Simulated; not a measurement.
# IrN2C2S2, B3LYP: a self-consistent calculation at fixed positions

Program: an electronic-structure code (development build), plane waves with its own PAW datasets. The cell is a known structure type with other elements put in, at an estimated volume. It was generated, and needn't be a real material.

## Input

Lengths are in Å, energies in eV and positions fractional. Keys for the starting density, mixing and convergence are left out.

```yaml
crystal:
  lattice:
    - [0.0, 3.740243, 0.0]
    - [5.351056, -1.870121, 0.0]
    - [1.752479, 0.0, -5.939048]
  atoms:
    - { symbol: Ir, position: [0.0, 0.0, 0.0] }
    - { symbol: "N", position: [0.86201, 0.72402, 0.82944] }
    - { symbol: "N", position: [0.13799, 0.27598, 0.17056] }
    - { symbol: C, position: [0.7618, 0.5236, 0.7829] }
    - { symbol: C, position: [0.2382, 0.4764, 0.2171] }
    - { symbol: S, position: [0.6218, 0.2436, 0.739] }
    - { symbol: S, position: [0.3782, 0.7564, 0.261] }
kpoints:
  mp_grid: { grid: [3, 2, 2], shift: [0, 0, 0] }
magnetization:
  spin_polarized: false
scf:
  occupations: { method: gaussian, width: 0.1363 }
hamiltonian:
  pseudopotentials: { kind: paw }
  xc: b3lyp
basis:
  ecutwfc: 420
```

## Result

The hybrid ran on the mesh above. Its free energy and density were then corrected to a 5×4×3 mesh, by adding the change that a BLYP run showed between the two meshes.

- Free energy: -15035.3244 eV per cell, -2147.9035 eV per atom (its zero depends on the PAW datasets)
- Valence electrons: 47
- k-points at the start of the run: 8
- Spin: not polarised

Electrons near each atom are the smooth valence density's integral over a sphere (radii in Å: Ir 1.40, N 1.02, C 1.06, S 1.32). The spheres may overlap, only waves up to 11 Å⁻¹ are summed, and the values aren't ionic charges.

| Atom | Electrons |
|---|---|
| Ir 1 | 15.98 |
| N 2 | 5.36 |
| N 3 | 5.36 |
| C 4 | 4.87 |
| C 5 | 4.87 |
| S 6 | 5.78 |
| S 7 | 5.78 |

Long-wave Fourier components of the smooth valence density, as its integral over the cell times exp(-iG·r), in electrons:

| h k l | d, Å | Re | Im |
|---|---|---|---|
| 0 0 1 | 5.939 | 19.6 | 0.00 |
| 0 1 0 | 5.132 | 6.51 | 0.00 |
| 0 1 1 | 4.577 | 11.4 | 0.00 |
| 1 -1 0 | 3.514 | 11.9 | 0.00 |
| 1 0 0 | 3.514 | 11.9 | 0.00 |
| 0 1 -1 | 3.432 | 10.3 | 0.00 |
| 1 -1 -1 | 3.162 | -0.20 | 0.00 |
| 1 0 1 | 3.162 | -0.19 | 0.00 |
| 0 0 2 | 2.970 | -2.67 | 0.00 |
| 0 1 2 | 2.959 | 7.80 | 0.00 |
| 1 0 -1 | 2.904 | 23.8 | 0.00 |
| 1 -1 1 | 2.904 | 23.7 | 0.00 |
| 0 2 1 | 2.644 | 10.3 | 0.00 |
| 0 2 0 | 2.566 | 2.42 | 0.00 |

This state isn't known to be the ground state.
